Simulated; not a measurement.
# KAlS2O8, PBE: a self-consistent calculation at fixed positions

Program: an electronic-structure code (development build), plane waves with its own PAW datasets. The cell is strained, with displaced atoms. It was generated, and needn't be a real material.

## Input

Lengths are in Å, energies in eV and positions fractional. Keys for the starting density, mixing and convergence are left out.

```yaml
crystal:
  lattice:
    - [4.70831, 0.0172, -0.007788]
    - [-2.339259, 4.102637, -0.010351]
    - [-0.013174, -0.027823, 7.958756]
  atoms:
    - { symbol: K, position: [0.008693, 0.004777, 0.997103] }
    - { symbol: Al, position: [0.982576, 0.997166, 0.491187] }
    - { symbol: S, position: [0.330653, 0.661826, 0.209498] }
    - { symbol: S, position: [0.679134, 0.337588, 0.763635] }
    - { symbol: O, position: [0.332552, 0.656285, 0.018279] }
    - { symbol: O, position: [0.665883, 0.316227, 0.976842] }
    - { symbol: O, position: [0.314407, 0.35217, 0.313259] }
    - { symbol: O, position: [0.686812, 0.990188, 0.312684] }
    - { symbol: O, position: [0.994594, 0.661943, 0.29571] }
    - { symbol: O, position: [0.345373, 0.325981, 0.70322] }
    - { symbol: O, position: [0.967495, 0.643167, 0.672811] }
    - { symbol: O, position: [0.670401, 0.023805, 0.67676] }
kpoints:
  mp_grid: { grid: [5, 5, 3], shift: [0.5, 0.0, 0.5] }
magnetization:
  spin_polarized: false
scf:
  occupations: { method: gaussian, width: 0.0603 }
  lower_state_search: "off"
hamiltonian:
  pseudopotentials: { kind: paw }
  xc: pbe
basis:
  ecutwfc: 420
```

## Result

- Free energy: -8413.5730 eV per cell, -701.1311 eV per atom (its zero depends on the PAW datasets)
- Energy extrapolated to zero smearing: -8413.5730 eV per cell
- Valence electrons: 72
- k-points at the start of the run: 38
- Spin: not polarised

Electrons near each atom are the smooth valence density's integral over a sphere (radii in Å: K 1.40, Al 1.40, S 1.32, O 0.95). The spheres may overlap, only waves up to 11 Å⁻¹ are summed, and the values aren't ionic charges.

| Atom | Electrons |
|---|---|
| K 1 | 7.91 |
| Al 2 | 1.87 |
| S 3 | 7.24 |
| S 4 | 7.64 |
| O 5 | 5.76 |
| O 6 | 5.60 |
| O 7 | 5.69 |
| O 8 | 5.59 |
| O 9 | 5.60 |
| O 10 | 5.72 |
| O 11 | 5.75 |
| O 12 | 5.74 |

Long-wave Fourier components of the smooth valence density, as the integral over the cell of the density times exp(-iG·r), in electrons:

| h k l | d, Å | Re | Im |
|---|---|---|---|
| 0 0 1 | 7.959 | 6.05 | -0.06 |
| 0 1 0 | 4.111 | -2.33 | -1.39 |
| 1 0 0 | 4.099 | -0.22 | 1.40 |
| 1 -1 0 | 4.073 | -1.12 | 0.94 |
| 0 0 2 | 3.979 | -11.0 | -1.42 |
| 0 1 -1 | 3.663 | -8.17 | -0.37 |
| 1 0 -1 | 3.653 | 6.54 | -0.46 |
| 0 1 1 | 3.642 | 8.11 | 0.00 |
| 1 0 1 | 3.635 | -7.17 | -3.72 |
| 1 -1 1 | 3.627 | 8.38 | -0.78 |
| 1 -1 -1 | 3.625 | -8.02 | 0.85 |
| 0 1 -2 | 2.869 | 0.66 | 0.06 |
| 1 0 -2 | 2.864 | 3.64 | -0.29 |
| 0 1 2 | 2.849 | 7.73 | 1.12 |

This state isn't known to be the ground state.
